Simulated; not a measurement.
# H7ReSe4, PBE: a self-consistent calculation at fixed positions

Program: an electronic-structure code (development build), plane waves with its own PAW datasets. The cell is a crystal's, with a point defect. It was generated, and needn't be a real material.

## Input

Lengths are in Å, energies in eV and positions fractional. Keys for the starting density, mixing and convergence are left out.

```yaml
crystal:
  lattice:
    - [-3.176562, 3.117074, 6.125287]
    - [3.053475, -3.234808, 6.122611]
    - [3.08894, 3.149862, -0.060205]
  atoms:
    - { symbol: H, position: [0.104059, 0.138486, 0.484458] }
    - { symbol: H, position: [0.123239, 0.620732, 0.971953] }
    - { symbol: H, position: [0.637746, 0.131599, 0.025731] }
    - { symbol: Re, position: [0.632296, 0.624625, 0.492538], spin: 2.0 }
    - { symbol: H, position: [0.373844, 0.376247, 0.525661] }
    - { symbol: H, position: [0.351834, 0.887914, 0.952336] }
    - { symbol: H, position: [0.893493, 0.379473, 0.003121] }
    - { symbol: H, position: [0.852655, 0.860327, 0.506207] }
    - { symbol: Se, position: [0.96391, 0.995322, 0.969452] }
    - { symbol: Se, position: [0.999938, 0.476077, 0.461719] }
    - { symbol: Se, position: [0.502389, 0.017852, 0.503719] }
    - { symbol: Se, position: [0.470603, 0.497183, 0.008903] }
kpoints:
  mp_grid: { grid: [3, 3, 4], shift: [0.0, 0.0, 0.5] }
magnetization:
  spin_polarized: true
scf:
  occupations: { method: fermi_dirac, width: 0.0176 }
hamiltonian:
  pseudopotentials: { kind: paw }
  xc: pbe
basis:
  ecutwfc: 420
```

## Result

- Free energy: -32838.0709 eV per cell, -2736.5059 eV per atom (its zero depends on the PAW datasets)
- Energy extrapolated to zero smearing: -32838.0684 eV per cell
- Valence electrons: 86
- k-points at the start of the run: 18
- Spin: collinear
- Total spin moment of the cell: about 2.2 μB

Electrons near each atom are the smooth valence density's integral over a sphere (radii in Å: H 0.66, Re 1.40, Se 1.40). The spheres may overlap, only waves up to 11 Å⁻¹ are summed, and the values aren't ionic charges. The spin moments are the program's own, from other spheres that don't overlap.

| Atom | Electrons | Spin moment, μB |
|---|---|---|
| H 1 | 0.42 | 0.06 |
| H 2 | 0.43 | 0.05 |
| H 3 | 0.42 | 0.01 |
| Re 4 | 12.99 | 1.90 |
| H 5 | 0.47 | -0.13 |
| H 6 | 0.41 | -0.06 |
| H 7 | 0.42 | 0.01 |
| H 8 | 0.42 | -0.02 |
| Se 9 | 14.47 | 0.02 |
| Se 10 | 14.61 | -0.05 |
| Se 11 | 14.55 | -0.02 |
| Se 12 | 14.63 | -0.09 |

Long-wave Fourier components of the smooth valence density, as its integral over the cell times exp(-iG·r), in electrons:

| h k l | d, Å | Re | Im |
|---|---|---|---|
| 1 0 0 | 7.200 | -8.14 | 9.98 |
| 0 1 0 | 7.193 | -8.71 | 4.90 |
| 1 1 0 | 6.122 | -1.15 | -5.55 |
| 1 -1 0 | 4.448 | 10.0 | 5.05 |
| 0 0 1 | 4.410 | -10.1 | -1.26 |
| 0 1 -1 | 3.814 | 6.45 | -9.78 |
| 1 0 -1 | 3.761 | 6.37 | -6.71 |
| 1 0 1 | 3.760 | 6.48 | -6.76 |
| 2 1 0 | 3.711 | 6.20 | 2.89 |
| 1 2 0 | 3.708 | 6.28 | 13.1 |
| 0 1 1 | 3.707 | 5.47 | 3.16 |
| 1 1 -1 | 3.626 | 48.5 | 10.4 |
| 2 0 0 | 3.600 | 44.8 | 0.37 |
| 0 2 0 | 3.597 | 46.9 | -6.85 |

This state isn't known to be the ground state.
